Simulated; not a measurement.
# PdH, r2SCAN: a self-consistent calculation at fixed positions

Program: an electronic-structure code (development build), plane waves with its own PAW datasets. The cell matches entry 9008697 of the Crystallography Open Database, at 1.007 times its volume per atom.

## Input

Lengths are in Å, energies in eV and positions fractional. Keys for the starting density, mixing and convergence are left out.

```yaml
crystal:
  lattice:
    - [0.0, 2.014554, 2.014554]
    - [2.014554, 0.0, 2.014554]
    - [2.014554, 2.014554, 0.0]
  atoms:
    - { symbol: Pd, position: [0.0, 0.0, 0.0] }
    - { symbol: H, position: [0.5, 0.5, 0.5] }
kpoints:
  mp_grid: { grid: [8, 8, 8], shift: [0.0, 0.0, 0.0] }
magnetization:
  spin_polarized: false
scf:
  occupations: { method: fermi_dirac }
  lower_state_search: "off"
hamiltonian:
  pseudopotentials: { kind: paw }
  xc: r2scan
basis:
  ecutwfc: 500
```

## Result

- Free energy: -7001.7966 eV per cell, -3500.8983 eV per atom (its zero depends on the PAW datasets)
- Energy extrapolated to zero smearing: -7001.7880 eV per cell
- Valence electrons: 19
- k-points at the start of the run: 29
- Spin: not polarised

Electrons near each atom are the smooth valence density's integral over a sphere (radii in Å: Pd 1.40, H 0.66). The spheres may overlap, only waves up to 11 Å⁻¹ are summed, and the values aren't ionic charges.

| Atom | Electrons |
|---|---|
| Pd 1 | 17.55 |
| H 2 | 0.63 |

Long-wave Fourier components of the smooth valence density, as its integral over the cell times exp(-iG·r), in electrons:

| h k l | d, Å | Re | Im |
|---|---|---|---|
| 0 0 1 | 2.326 | 8.63 | 0.00 |
| 0 1 0 | 2.326 | 8.63 | 0.00 |
| 1 0 0 | 2.326 | 8.63 | 0.00 |
| 1 1 1 | 2.326 | 8.63 | 0.00 |
| 0 1 1 | 2.015 | 7.90 | 0.00 |
| 1 0 1 | 2.015 | 7.90 | 0.00 |
| 1 1 0 | 2.015 | 7.90 | 0.00 |
| 0 1 -1 | 1.425 | 3.87 | 0.00 |
| 1 0 -1 | 1.425 | 3.87 | 0.00 |
| 1 1 2 | 1.425 | 3.87 | 0.00 |
| 1 2 1 | 1.425 | 3.87 | 0.00 |
| 1 -1 0 | 1.425 | 3.87 | 0.00 |
| 2 1 1 | 1.425 | 3.87 | 0.00 |
| 0 1 2 | 1.215 | 2.02 | 0.00 |

This state isn't known to be the ground state.
